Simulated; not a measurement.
# F6V2Sn4, r2SCAN: a self-consistent calculation at fixed positions

Program: an electronic-structure code (development build), plane waves with its own PAW datasets. The cell is a known structure type with other elements put in, then strained and with its atoms displaced. It was generated, and needn't be a real material.

## Input

Lengths are in Å, energies in eV and positions fractional. Keys for the starting density, mixing and convergence are left out.

```yaml
crystal:
  lattice:
    - [-0.090913, 3.900773, -0.01487]
    - [6.342057, -2.090802, -0.018214]
    - [0.035486, 0.031775, -8.662914]
  atoms:
    - { symbol: F, position: [0.212316, 0.412206, 0.462844] }
    - { symbol: F, position: [0.738201, 0.582468, 0.979844] }
    - { symbol: F, position: [0.214839, 0.4193, 0.024519] }
    - { symbol: F, position: [0.745758, 0.568353, 0.536874] }
    - { symbol: V, position: [0.986845, 0.024353, 0.766182] }
    - { symbol: V, position: [0.941021, 0.97009, 0.223854] }
    - { symbol: F, position: [0.300015, 0.615304, 0.74686] }
    - { symbol: F, position: [0.696238, 0.4326, 0.260571] }
    - { symbol: Sn, position: [0.37967, 0.74264, 0.57878] }
    - { symbol: Sn, position: [0.684529, 0.267131, 0.05335] }
    - { symbol: Sn, position: [0.375409, 0.700729, 0.931692] }
    - { symbol: Sn, position: [0.653231, 0.270463, 0.435377] }
kpoints:
  mp_grid: { grid: [5, 3, 2], shift: [0.5, 0.0, 0.0] }
magnetization:
  spin_polarized: false
scf:
  occupations: { method: fermi_dirac }
  lower_state_search: "off"
hamiltonian:
  pseudopotentials: { kind: paw }
  xc: r2scan
basis:
  ecutwfc: 500
```

## Result

- Free energy: -34831.9958 eV per cell, -2902.6663 eV per atom (its zero depends on the PAW datasets)
- Energy extrapolated to zero smearing: -34831.8055 eV per cell
- Valence electrons: 124
- k-points at the start of the run: 16
- Spin: not polarised

Electrons near each atom are the smooth valence density's integral over a sphere (radii in Å: F 0.96, V 1.40, Sn 1.40). The spheres may overlap, only waves up to 11 Å⁻¹ are summed, and the values aren't ionic charges.

| Atom | Electrons |
|---|---|
| F 1 | 6.81 |
| F 2 | 6.90 |
| F 3 | 6.90 |
| F 4 | 6.82 |
| V 5 | 11.62 |
| V 6 | 11.57 |
| F 7 | 7.22 |
| F 8 | 6.88 |
| Sn 9 | 13.14 |
| Sn 10 | 12.38 |
| Sn 11 | 13.45 |
| Sn 12 | 12.63 |

Long-wave Fourier components of the smooth valence density, as its integral over the cell times exp(-iG·r), in electrons:

| h k l | d, Å | Re | Im |
|---|---|---|---|
| 0 0 1 | 8.662 | 3.51 | 2.02 |
| 0 1 0 | 6.292 | -18.0 | 0.94 |
| 0 1 1 | 5.111 | -22.3 | 1.21 |
| 0 1 -1 | 5.070 | 24.1 | -0.20 |
| 0 0 2 | 4.331 | 18.9 | -0.71 |
| 1 -1 0 | 3.772 | -1.07 | 9.13 |
| 1 0 0 | 3.676 | -6.62 | 7.88 |
| 0 1 2 | 3.582 | -26.2 | -8.05 |
| 0 1 -2 | 3.554 | -34.4 | -1.52 |
| 1 -1 1 | 3.465 | -14.6 | 3.14 |
| 1 -1 -1 | 3.452 | 21.0 | 4.51 |
| 1 0 1 | 3.396 | 23.3 | -1.33 |
| 1 0 -1 | 3.372 | -16.5 | 3.40 |
| 0 2 0 | 3.146 | 0.76 | -1.80 |

This state isn't known to be the ground state.
